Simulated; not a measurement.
# O4Cl2Cd2Bi2, a composed functional: a self-consistent calculation at fixed positions

Program: an electronic-structure code (development build), plane waves with its own PAW datasets. The cell is strained, with displaced atoms. It was generated, and needn't be a real material.

## Input

Lengths are in Å, energies in eV and positions fractional. Keys for the starting density, mixing and convergence are left out.

```yaml
crystal:
  lattice:
    - [7.651259, 0.061665, -0.102842]
    - [0.033643, 4.174217, -0.000876]
    - [-1.301658, -0.011098, 5.926572]
  atoms:
    - { symbol: O, position: [0.851408, 0.319411, 0.489401] }
    - { symbol: O, position: [0.110933, 0.785675, 0.489431] }
    - { symbol: O, position: [0.383565, 0.216951, 0.574722] }
    - { symbol: O, position: [0.592345, 0.753809, 0.4404] }
    - { symbol: Cl, position: [0.776608, 0.743506, 0.028639] }
    - { symbol: Cl, position: [0.2116, 0.24548, 0.011015] }
    - { symbol: Cd, position: [0.944175, 0.818664, 0.631033] }
    - { symbol: Cd, position: [0.061641, 0.180136, 0.309233] }
    - { symbol: Bi, position: [0.565914, 0.172911, 0.284319] }
    - { symbol: Bi, position: [0.401194, 0.744056, 0.694228] }
kpoints:
  mp_grid: { grid: [2, 3, 2], shift: [0, 0, 0] }
magnetization:
  spin_polarized: false
scf:
  occupations: { method: gaussian, width: 0.0766 }
hamiltonian:
  pseudopotentials: { kind: paw }
  xc:
    exchange: pbe
    correlation: pbe
    exx: { coeff: 0.219, omega: 0.313 }
basis:
  ecutwfc: 420
```

## Result

The hybrid ran on the mesh above. Its free energy and density were then corrected to a 3×4×3 mesh, by adding the change that a PBE run showed between the two meshes.

- Free energy: -45740.6948 eV per cell, -4574.0695 eV per atom (its zero depends on the PAW datasets)
- Valence electrons: 108
- k-points at the start of the run: 8
- Spin: not polarised

Electrons near each atom are the smooth valence density's integral over a sphere (radii in Å: O 0.95, Cl 1.28, Cd 1.40, Bi 1.40). The spheres may overlap, only waves up to 11 Å⁻¹ are summed, and the values aren't ionic charges.

| Atom | Electrons |
|---|---|
| O 1 | 5.61 |
| O 2 | 5.97 |
| O 3 | 5.68 |
| O 4 | 5.70 |
| Cl 5 | 6.20 |
| Cl 6 | 6.29 |
| Cd 7 | 19.44 |
| Cd 8 | 18.93 |
| Bi 9 | 12.76 |
| Bi 10 | 12.69 |

Long-wave Fourier components of the smooth valence density, as its integral over the cell times exp(-iG·r), in electrons:

| h k l | d, Å | Re | Im |
|---|---|---|---|
| 1 0 0 | 7.450 | 13.1 | -2.54 |
| 0 0 1 | 5.909 | -35.2 | -5.69 |
| 1 0 -1 | 5.247 | -12.6 | 1.68 |
| 1 0 1 | 4.189 | -5.08 | -3.06 |
| 0 1 0 | 4.174 | 17.8 | 1.58 |
| 2 0 0 | 3.725 | 25.5 | 0.81 |
| 1 1 0 | 3.666 | -2.13 | -1.33 |
| 1 -1 0 | 3.617 | 15.8 | -2.10 |
| 2 0 -1 | 3.535 | 11.7 | -0.61 |
| 0 1 -1 | 3.409 | 26.2 | -1.10 |
| 0 1 1 | 3.409 | -40.6 | -11.2 |
| 1 1 -1 | 3.284 | 1.23 | -7.53 |
| 1 -1 -1 | 3.249 | -4.98 | 5.95 |
| 1 0 -2 | 2.989 | 3.73 | 7.00 |

This state isn't known to be the ground state.
